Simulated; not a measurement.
# Na3SO4F, a composed functional: a self-consistent calculation at fixed positions

Program: an electronic-structure code (development build), plane waves with its own PAW datasets. The cell is strained, with displaced atoms. It was generated, and needn't be a real material.

## Input

Lengths are in Å, energies in eV and positions fractional. Keys for the starting density, mixing and convergence are left out.

```yaml
crystal:
  lattice:
    - [4.880168, 0.016132, 0.013619]
    - [-0.13717, 4.857637, 0.009406]
    - [-0.140211, -0.14823, 4.864994]
  atoms:
    - { symbol: Na, position: [0.504687, 0.509691, 0.998661] }
    - { symbol: Na, position: [0.001257, 0.494595, 0.492936] }
    - { symbol: Na, position: [0.509176, 0.989947, 0.493981] }
    - { symbol: S, position: [0.504955, 0.494949, 0.498874] }
    - { symbol: O, position: [0.313623, 0.329704, 0.317079] }
    - { symbol: O, position: [0.681701, 0.658638, 0.297047] }
    - { symbol: O, position: [0.338384, 0.650254, 0.676621] }
    - { symbol: O, position: [0.662021, 0.343612, 0.66349] }
    - { symbol: F, position: [0.991522, 0.9866, 0.019569] }
kpoints:
  mp_grid: { grid: [2, 3, 3], shift: [0, 0, 0] }
magnetization:
  spin_polarized: false
scf:
  occupations: { method: fermi_dirac, width: 0.0272 }
hamiltonian:
  pseudopotentials: { kind: paw }
  xc: { preset: r2scan0, exx: 0.061 }
basis:
  ecutwfc: 500
```

## Result

The hybrid ran on the mesh above. Its free energy and density were then corrected to a 4×4×4 mesh, by adding the change that an r2SCAN run showed between the two meshes.

- Free energy: -8452.7616 eV per cell, -939.1957 eV per atom (its zero depends on the PAW datasets)
- Valence electrons: 64
- k-points at the start of the run: 10
- Spin: not polarised

Electrons near each atom are the smooth valence density's integral over a sphere (radii in Å: Na 1.40, S 1.32, O 0.95, F 0.96). The spheres may overlap, only waves up to 11 Å⁻¹ are summed, and the values aren't ionic charges.

| Atom | Electrons |
|---|---|
| Na 1 | 9.81 |
| Na 2 | 9.39 |
| Na 3 | 9.06 |
| S 4 | 11.27 |
| O 5 | 6.07 |
| O 6 | 6.00 |
| O 7 | 6.18 |
| O 8 | 6.29 |
| F 9 | 6.66 |

Long-wave Fourier components of the smooth valence density, as its integral over the cell times exp(-iG·r), in electrons:

| h k l | d, Å | Re | Im |
|---|---|---|---|
| 1 0 0 | 4.877 | -15.1 | 1.01 |
| 0 0 1 | 4.866 | -14.1 | -2.14 |
| 0 1 0 | 4.856 | -16.9 | 0.83 |
| 1 0 -1 | 3.492 | 5.33 | 1.98 |
| 0 1 -1 | 3.487 | 6.30 | 2.63 |
| 1 -1 0 | 3.486 | 7.82 | 0.88 |
| 1 0 1 | 3.399 | 5.90 | -1.28 |
| 1 1 0 | 3.398 | 5.81 | -0.15 |
| 0 1 1 | 3.389 | 6.13 | 0.79 |
| 1 1 -1 | 2.838 | 20.9 | -12.5 |
| 1 -1 1 | 2.835 | 21.1 | -11.9 |
| 1 -1 -1 | 2.832 | 21.9 | 10.7 |
| 1 1 1 | 2.737 | 19.8 | 12.1 |
| 2 0 0 | 2.438 | 15.9 | -0.86 |

This state isn't known to be the ground state.
